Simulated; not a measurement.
# Al4Se3, BLYP: a self-consistent calculation at fixed positions

Program: an electronic-structure code (development build), plane waves with its own PAW datasets. The cell is a known structure type with other elements put in, at an estimated volume. It was generated, and needn't be a real material.

## Input

Lengths are in Å, energies in eV and positions fractional. Keys for the starting density, mixing and convergence are left out.

```yaml
crystal:
  lattice:
    - [4.042569, 0.0, 0.0]
    - [-2.021284, 3.500969, 0.0]
    - [-2.021284, 1.16699, 10.111486]
  atoms:
    - { symbol: Al, position: [0.128, 0.872, 0.384] }
    - { symbol: Al, position: [0.872, 0.128, 0.616] }
    - { symbol: Se, position: [0.217, 0.783, 0.651] }
    - { symbol: Se, position: [0.783, 0.217, 0.349] }
    - { symbol: Al, position: [0.293, 0.707, 0.879] }
    - { symbol: Al, position: [0.707, 0.293, 0.121] }
    - { symbol: Se, position: [0.0, 0.0, 0.0] }
kpoints:
  mp_grid: { grid: [5, 5, 2], shift: [0.5, 0.5, 0.5] }
magnetization:
  spin_polarized: false
scf:
  occupations: { method: fermi_dirac, width: 0.0692 }
  lower_state_search: "off"
hamiltonian:
  pseudopotentials: { kind: paw }
  xc: blyp
basis:
  ecutwfc: 420
```

## Result

- Free energy: -18600.2439 eV per cell, -2657.1777 eV per atom (its zero depends on the PAW datasets)
- Energy extrapolated to zero smearing: -18600.2220 eV per cell
- Valence electrons: 60
- k-points at the start of the run: 15
- Spin: not polarised

Electrons near each atom are the smooth valence density's integral over a sphere (radii in Å: Al 1.40, Se 1.40). The spheres may overlap, only waves up to 11 Å⁻¹ are summed, and the values aren't ionic charges.

| Atom | Electrons |
|---|---|
| Al 1 | 2.37 |
| Al 2 | 2.37 |
| Se 3 | 15.47 |
| Se 4 | 15.47 |
| Al 5 | 2.17 |
| Al 6 | 2.17 |
| Se 7 | 15.19 |

Long-wave Fourier components of the smooth valence density, as its integral over the cell times exp(-iG·r), in electrons:

| h k l | d, Å | Re | Im |
|---|---|---|---|
| 0 0 1 | 10.111 | -2.63 | 0.00 |
| 0 0 2 | 5.056 | 5.51 | 0.00 |
| 1 -1 -1 | 3.478 | 17.5 | 0.00 |
| 0 1 0 | 3.478 | 17.5 | 0.00 |
| 1 0 0 | 3.478 | 17.5 | 0.00 |
| 1 0 -1 | 3.411 | -11.2 | 0.00 |
| 1 -1 0 | 3.411 | -11.2 | 0.00 |
| 0 1 1 | 3.411 | -11.2 | 0.00 |
| 0 0 3 | 3.370 | 33.9 | 0.00 |
| 0 1 -1 | 3.179 | 25.9 | 0.00 |
| 1 0 1 | 3.179 | 25.9 | 0.00 |
| 1 -1 -2 | 3.179 | 25.9 | 0.00 |
| 0 1 2 | 3.032 | 28.2 | 0.00 |
| 1 0 -2 | 3.032 | 28.2 | 0.00 |

This state isn't known to be the ground state.
